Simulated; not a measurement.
# Cd2H4, PBE: a self-consistent calculation at fixed positions

Program: an electronic-structure code (development build), plane waves with its own PAW datasets. The cell is a known structure type with other elements put in, then strained and with its atoms displaced. It was generated, and needn't be a real material.

## Input

Lengths are in Å, energies in eV and positions fractional. Keys for the starting density, mixing and convergence are left out.

```yaml
crystal:
  lattice:
    - [5.091541, -0.022874, -0.056613]
    - [-0.022874, 4.850822, -0.161732]
    - [-0.037485, -0.107088, 3.061642]
  atoms:
    - { symbol: Cd, position: [0.952334, 0.030418, 0.976617] }
    - { symbol: Cd, position: [0.48646, 0.499481, 0.475346] }
    - { symbol: H, position: [0.315435, 0.335632, 0.045738] }
    - { symbol: H, position: [0.179602, 0.816275, 0.499249] }
    - { symbol: H, position: [0.675543, 0.686839, 0.012453] }
    - { symbol: H, position: [0.794995, 0.230446, 0.446011] }
kpoints:
  mp_grid: { grid: [4, 4, 6], shift: [0.5, 0.0, 0.0] }
magnetization:
  spin_polarized: false
scf:
  occupations: { method: fermi_dirac }
  lower_state_search: "off"
hamiltonian:
  pseudopotentials: { kind: paw }
  xc: pbe
basis:
  ecutwfc: 420
```

## Result

- Free energy: -16570.1847 eV per cell, -2761.6974 eV per atom (its zero depends on the PAW datasets)
- Energy extrapolated to zero smearing: -16570.1838 eV per cell
- Valence electrons: 44
- k-points at the start of the run: 48
- Spin: not polarised

Electrons near each atom are the smooth valence density's integral over a sphere (radii in Å: Cd 1.40, H 0.66). The spheres may overlap, only waves up to 11 Å⁻¹ are summed, and the values aren't ionic charges.

| Atom | Electrons |
|---|---|
| Cd 1 | 18.66 |
| Cd 2 | 18.81 |
| H 3 | 0.67 |
| H 4 | 0.60 |
| H 5 | 0.63 |
| H 6 | 0.65 |

Long-wave Fourier components of the smooth valence density, as its integral over the cell times exp(-iG·r), in electrons:

| h k l | d, Å | Re | Im |
|---|---|---|---|
| 1 0 0 | 5.090 | -0.82 | 3.58 |
| 0 1 0 | 4.842 | -0.64 | -3.22 |
| 1 -1 0 | 3.527 | 28.1 | 8.01 |
| 1 1 0 | 3.490 | 29.8 | 2.84 |
| 0 0 1 | 3.056 | 0.04 | -0.65 |
| 0 1 -1 | 2.668 | 23.3 | -5.96 |
| 1 0 -1 | 2.648 | 23.2 | 0.96 |
| 1 0 1 | 2.593 | 21.6 | 8.12 |
| 2 0 0 | 2.545 | 19.8 | 8.55 |
| 0 1 1 | 2.508 | 22.0 | 1.51 |
| 0 2 0 | 2.421 | 20.3 | -3.78 |
| 1 1 -1 | 2.378 | -1.88 | 0.46 |
| 1 -1 1 | 2.349 | 0.23 | 4.29 |
| 1 -1 -1 | 2.272 | 1.18 | 4.76 |

This state isn't known to be the ground state.
